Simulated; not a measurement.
# CrBr2Ca2O2, LDA with spin-orbit coupling: a self-consistent calculation at fixed positions

Program: an electronic-structure code (development build), plane waves with its own PAW datasets. The cell is a known structure type with other elements put in, at an estimated volume. It was generated, and needn't be a real material.

## Input

Lengths are in Å, energies in eV and positions fractional. Keys for the starting density, mixing and convergence are left out.

```yaml
crystal:
  lattice:
    - [0.0, 3.98338453, 0.0]
    - [3.98338453, 0.0, 0.0]
    - [1.99169227, 1.99169227, -7.74025722]
  atoms:
    - { symbol: Cr, position: [0.5, 0.5, 0.0], spin: 3, spin_axis: [0.2418, 0.2418, -0.93971] }
    - { symbol: Br, position: [0.31738, 0.31738, 0.36524] }
    - { symbol: Br, position: [0.68262, 0.68262, 0.63476] }
    - { symbol: Ca, position: [0.10434, 0.10434, 0.79132] }
    - { symbol: Ca, position: [0.89566, 0.89566, 0.20868] }
    - { symbol: O, position: [0.5, 0.0, 0.0] }
    - { symbol: O, position: [0.0, 0.5, 0.0] }
kpoints:
  mp_grid: { grid: [5, 5, 3], shift: [0.0, 0.0, 0.0] }
magnetization:
  noncollinear: true
  spin_orbit: true
scf:
  occupations: { method: fermi_dirac }
hamiltonian:
  pseudopotentials: { kind: paw_fr }
  xc: lda
basis:
  ecutwfc: 420
```

## Result

- Free energy: -13376.9806 eV per cell, -1910.9972 eV per atom (its zero depends on the PAW datasets)
- Energy extrapolated to zero smearing: -13376.9735 eV per cell
- Valence electrons: 60
- k-points at the start of the run: 24
- Spin: spinor wavefunctions
- Total spin moment of the cell: about (0.2, 0.2, -4.0) μB

Electrons near each atom are the smooth valence density's integral over a sphere (radii in Å: Cr 1.40, Br 1.40, Ca 1.40, O 0.95). The spheres may overlap, only waves up to 11 Å⁻¹ are summed, and the values aren't ionic charges. The spin moments are the program's own, under a smooth weight round each atom that overlaps its neighbours', so an atom can show some of a neighbour's spin and they needn't add up to the total.

| Atom | Electrons | Spin moment (x, y, z), μB |
|---|---|---|
| Cr 1 | 13.83 | 0.14, 0.14, -3.06 |
| Br 2 | 6.13 | 0.00, 0.00, -0.05 |
| Br 3 | 6.13 | 0.00, 0.00, -0.05 |
| Ca 4 | 8.45 | 0.00, 0.00, -0.04 |
| Ca 5 | 8.45 | 0.00, 0.00, -0.04 |
| O 6 | 5.67 | 0.02, 0.02, -0.33 |
| O 7 | 5.67 | 0.02, 0.02, -0.33 |

Long-wave Fourier components of the smooth valence density, as its integral over the cell times exp(-iG·r), in electrons:

| h k l | d, Å | Re | Im |
|---|---|---|---|
| 0 0 1 | 7.740 | 21.1 | 0.00 |
| 0 0 2 | 3.870 | 8.38 | 0.00 |
| 0 1 1 | 3.858 | -3.51 | 0.00 |
| 1 0 1 | 3.858 | -3.51 | 0.00 |
| 0 1 0 | 3.858 | -3.51 | 0.00 |
| 1 0 0 | 3.858 | -3.51 | 0.00 |
| 0 1 2 | 3.153 | -8.11 | 0.00 |
| 1 0 2 | 3.153 | -8.11 | 0.00 |
| 0 1 -1 | 3.153 | -8.11 | 0.00 |
| 1 0 -1 | 3.153 | -8.11 | 0.00 |
| 1 1 1 | 2.817 | 16.1 | 0.00 |
| 1 -1 0 | 2.817 | 16.1 | 0.00 |
| 1 1 2 | 2.647 | 0.10 | 0.00 |
| 1 -1 1 | 2.647 | 0.10 | 0.00 |

This state isn't known to be the ground state.
